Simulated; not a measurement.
# Rb2Zn2Sb2, r2SCAN: a self-consistent calculation at fixed positions

Program: an electronic-structure code (development build), plane waves with its own PAW datasets. The cell is a known structure type with other elements put in, then strained and with its atoms displaced. It was generated, and needn't be a real material.

## Input

Lengths are in Å, energies in eV and positions fractional. Keys for the starting density, mixing and convergence are left out.

```yaml
crystal:
  lattice:
    - [4.679828, 0.023667, -0.062737]
    - [-2.319418, 3.881034, -0.006487]
    - [-0.145097, -0.101095, 10.603804]
  atoms:
    - { symbol: Rb, position: [0.966729, 0.976699, 0.014534] }
    - { symbol: Rb, position: [0.030822, 0.986915, 0.483348] }
    - { symbol: Zn, position: [0.292404, 0.631678, 0.738707] }
    - { symbol: Zn, position: [0.732643, 0.367242, 0.265353] }
    - { symbol: Sb, position: [0.347318, 0.692169, 0.258875] }
    - { symbol: Sb, position: [0.651785, 0.324641, 0.759794] }
kpoints:
  mp_grid: { grid: [5, 5, 2], shift: [0.0, 0.5, 0.0] }
magnetization:
  spin_polarized: false
scf:
  occupations: { method: fermi_dirac, width: 0.1017 }
  lower_state_search: "off"
hamiltonian:
  pseudopotentials: { kind: paw }
  xc: r2scan
basis:
  ecutwfc: 500
```

## Result

- Free energy: -26208.1952 eV per cell, -4368.0325 eV per atom (its zero depends on the PAW datasets)
- Energy extrapolated to zero smearing: -26208.1946 eV per cell
- Valence electrons: 72
- k-points at the start of the run: 26
- Spin: not polarised

Electrons near each atom are the smooth valence density's integral over a sphere (radii in Å: Rb 1.40, Zn 1.40, Sb 1.40). The spheres may overlap, only waves up to 11 Å⁻¹ are summed, and the values aren't ionic charges.

| Atom | Electrons |
|---|---|
| Rb 1 | 7.48 |
| Rb 2 | 7.50 |
| Zn 3 | 11.17 |
| Zn 4 | 11.23 |
| Sb 5 | 13.26 |
| Sb 6 | 13.20 |

Long-wave Fourier components of the smooth valence density, as the integral over the cell of the density times exp(-iG·r), in electrons:

| h k l | d, Å | Re | Im |
|---|---|---|---|
| 0 0 1 | 10.600 | -1.84 | -1.54 |
| 0 0 2 | 5.300 | -32.3 | 3.62 |
| 1 0 0 | 4.028 | -5.32 | 0.31 |
| 1 -1 0 | 3.992 | -11.8 | -0.85 |
| 0 1 0 | 3.892 | -10.7 | 1.69 |
| 1 0 -1 | 3.807 | -0.74 | 5.42 |
| 1 -1 -1 | 3.753 | -1.87 | -0.39 |
| 1 0 1 | 3.724 | 1.29 | 0.36 |
| 1 -1 1 | 3.720 | 4.15 | 2.00 |
| 0 1 -1 | 3.676 | -4.52 | 1.45 |
| 0 1 1 | 3.631 | 6.27 | -2.64 |
| 0 0 3 | 3.533 | 4.45 | -3.03 |
| 1 0 -2 | 3.259 | 25.6 | 0.98 |
| 1 -1 -2 | 3.209 | 25.8 | 0.19 |

This state isn't known to be the ground state.
